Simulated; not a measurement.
# N2W2Sb, PBE: a self-consistent calculation at fixed positions

Program: an electronic-structure code (development build), plane waves with its own PAW datasets. The cell is a known structure type with other elements put in, then strained and with its atoms displaced. It was generated, and needn't be a real material.

## Input

Lengths are in Å, energies in eV and positions fractional. Keys for the starting density, mixing and convergence are left out.

```yaml
crystal:
  lattice:
    - [-0.001015, 3.622106, 0.001398]
    - [3.624647, -0.001015, -0.001719]
    - [1.814561, 1.808313, -5.787008]
  atoms:
    - { symbol: "N", position: [0.245166, 0.766011, 0.498495] }
    - { symbol: "N", position: [0.759124, 0.227712, 0.490879] }
    - { symbol: W, position: [0.340906, 0.33332, 0.31344] }
    - { symbol: W, position: [0.663177, 0.669428, 0.686141] }
    - { symbol: Sb, position: [0.014996, 0.027618, 0.990942] }
kpoints:
  mp_grid: { grid: [5, 5, 3], shift: [0.0, 0.0, 0.5] }
magnetization:
  spin_polarized: false
scf:
  occupations: { method: fermi_dirac }
  lower_state_search: "off"
hamiltonian:
  pseudopotentials: { kind: paw }
  xc: pbe
basis:
  ecutwfc: 420
```

## Result

- Free energy: -28020.6256 eV per cell, -5604.1251 eV per atom (its zero depends on the PAW datasets)
- Energy extrapolated to zero smearing: -28020.5683 eV per cell
- Valence electrons: 53
- k-points at the start of the run: 38
- Spin: not polarised

Electrons near each atom are the smooth valence density's integral over a sphere (radii in Å: N 1.02, W 1.40, Sb 1.40). The spheres may overlap, only waves up to 11 Å⁻¹ are summed, and the values aren't ionic charges.

| Atom | Electrons |
|---|---|
| N 1 | 5.04 |
| N 2 | 5.05 |
| W 3 | 12.54 |
| W 4 | 12.50 |
| Sb 5 | 13.12 |

Long-wave Fourier components of the smooth valence density, as its integral over the cell times exp(-iG·r), in electrons:

| h k l | d, Å | Re | Im |
|---|---|---|---|
| 0 0 1 | 5.787 | -5.23 | 0.42 |
| 0 1 1 | 3.460 | -1.50 | -1.15 |
| 0 1 0 | 3.458 | 2.41 | -1.62 |
| 1 0 0 | 3.458 | 1.30 | -0.82 |
| 1 0 1 | 3.456 | 0.09 | -0.27 |
| 0 0 2 | 2.893 | 5.49 | 1.41 |
| 0 1 2 | 2.643 | 20.9 | -0.45 |
| 1 0 -1 | 2.642 | 19.6 | -1.34 |
| 0 1 -1 | 2.640 | 19.4 | -1.91 |
| 1 0 2 | 2.640 | 20.0 | 0.03 |
| 1 -1 0 | 2.563 | 13.8 | 0.75 |
| 1 1 1 | 2.561 | 13.5 | -2.08 |
| 1 -1 -1 | 2.344 | 8.58 | -0.17 |
| 1 1 2 | 2.342 | 9.11 | -0.62 |

This state isn't known to be the ground state.
